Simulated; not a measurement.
# TiTa3O12K4, PBE: a self-consistent calculation at fixed positions

Program: an electronic-structure code (development build), plane waves with its own PAW datasets. The cell is a crystal's, with a point defect. It was generated, and needn't be a real material.

## Input

Lengths are in Å, energies in eV and positions fractional. Keys for the starting density, mixing and convergence are left out.

```yaml
crystal:
  lattice:
    - [3.96606186, 3.96606186, 0.0]
    - [-3.96606186, 3.96606186, 0.0]
    - [0.0, 0.0, 7.93212371]
  atoms:
    - { symbol: Ti, position: [0.0, 0.0, 0.0], spin: 1.0 }
    - { symbol: Ta, position: [0.0, 0.0, 0.5] }
    - { symbol: Ta, position: [0.5, 0.5, 0.0] }
    - { symbol: Ta, position: [0.5, 0.5, 0.5] }
    - { symbol: O, position: [0.25, 0.75, 0.0] }
    - { symbol: O, position: [0.25, 0.75, 0.5] }
    - { symbol: O, position: [0.75, 0.25, 0.0] }
    - { symbol: O, position: [0.75, 0.25, 0.5] }
    - { symbol: O, position: [0.25, 0.25, 0.0] }
    - { symbol: O, position: [0.25, 0.25, 0.5] }
    - { symbol: O, position: [0.75, 0.75, 0.0] }
    - { symbol: O, position: [0.75, 0.75, 0.5] }
    - { symbol: O, position: [0.0, 0.0, 0.25] }
    - { symbol: O, position: [0.0, 0.0, 0.75] }
    - { symbol: O, position: [0.5, 0.5, 0.25] }
    - { symbol: O, position: [0.5, 0.5, 0.75] }
    - { symbol: K, position: [0.5, 0.0, 0.25] }
    - { symbol: K, position: [0.5, 0.0, 0.75] }
    - { symbol: K, position: [0.0, 0.5, 0.25] }
    - { symbol: K, position: [0.0, 0.5, 0.75] }
kpoints:
  mp_grid: { grid: [3, 3, 3], shift: [0.0, 0.0, 0.0] }
magnetization:
  spin_polarized: true
scf:
  occupations: { method: fermi_dirac }
hamiltonian:
  pseudopotentials: { kind: paw }
  xc: pbe
basis:
  ecutwfc: 420
total_charge: -2
```

## Result

- Free energy: -45258.3132 eV per cell, -2262.9157 eV per atom (its zero depends on the PAW datasets)
- Energy extrapolated to zero smearing: -45258.2779 eV per cell
- Valence electrons: 161
- k-points at the start of the run: 6
- Spin: collinear, with every site's spin moment under 0.01 μB

Electrons near each atom are the smooth valence density's integral over a sphere (radii in Å: Ti 1.40, Ta 1.40, O 0.95, K 1.40). The spheres may overlap, only waves up to 11 Å⁻¹ are summed, and the values aren't ionic charges.

| Atom | Electrons |
|---|---|
| Ti 1 | 11.86 |
| Ta 2 | 12.07 |
| Ta 3 | 12.07 |
| Ta 4 | 12.07 |
| O 5 | 5.77 |
| O 6 | 5.83 |
| O 7 | 5.77 |
| O 8 | 5.83 |
| O 9 | 5.77 |
| O 10 | 5.83 |
| O 11 | 5.77 |
| O 12 | 5.83 |
| O 13 | 5.77 |
| O 14 | 5.77 |
| O 15 | 5.83 |
| O 16 | 5.83 |
| K 17 | 7.98 |
| K 18 | 7.98 |
| K 19 | 7.98 |
| K 20 | 7.98 |

Long-wave Fourier components of the smooth valence density, as its integral over the cell times exp(-iG·r), in electrons:

| h k l | d, Å | Re | Im |
|---|---|---|---|
| 0 0 1 | 7.932 | -0.43 | 0.00 |
| 0 1 0 | 5.609 | -0.17 | 0.00 |
| 1 0 0 | 5.609 | -0.17 | 0.00 |
| 0 1 1 | 4.580 | 0.05 | 0.00 |
| 0 1 -1 | 4.580 | 0.05 | 0.00 |
| 1 0 1 | 4.580 | 0.05 | 0.00 |
| 1 0 -1 | 4.580 | 0.05 | 0.00 |
| 1 1 0 | 3.966 | 29.4 | 0.00 |
| 1 -1 0 | 3.966 | 29.4 | 0.00 |
| 0 0 2 | 3.966 | 29.4 | 0.00 |
| 1 1 1 | 3.547 | 0.42 | 0.00 |
| 1 1 -1 | 3.547 | 0.42 | 0.00 |
| 1 -1 1 | 3.547 | 0.42 | 0.00 |
| 1 -1 -1 | 3.547 | 0.42 | 0.00 |

This state isn't known to be the ground state.
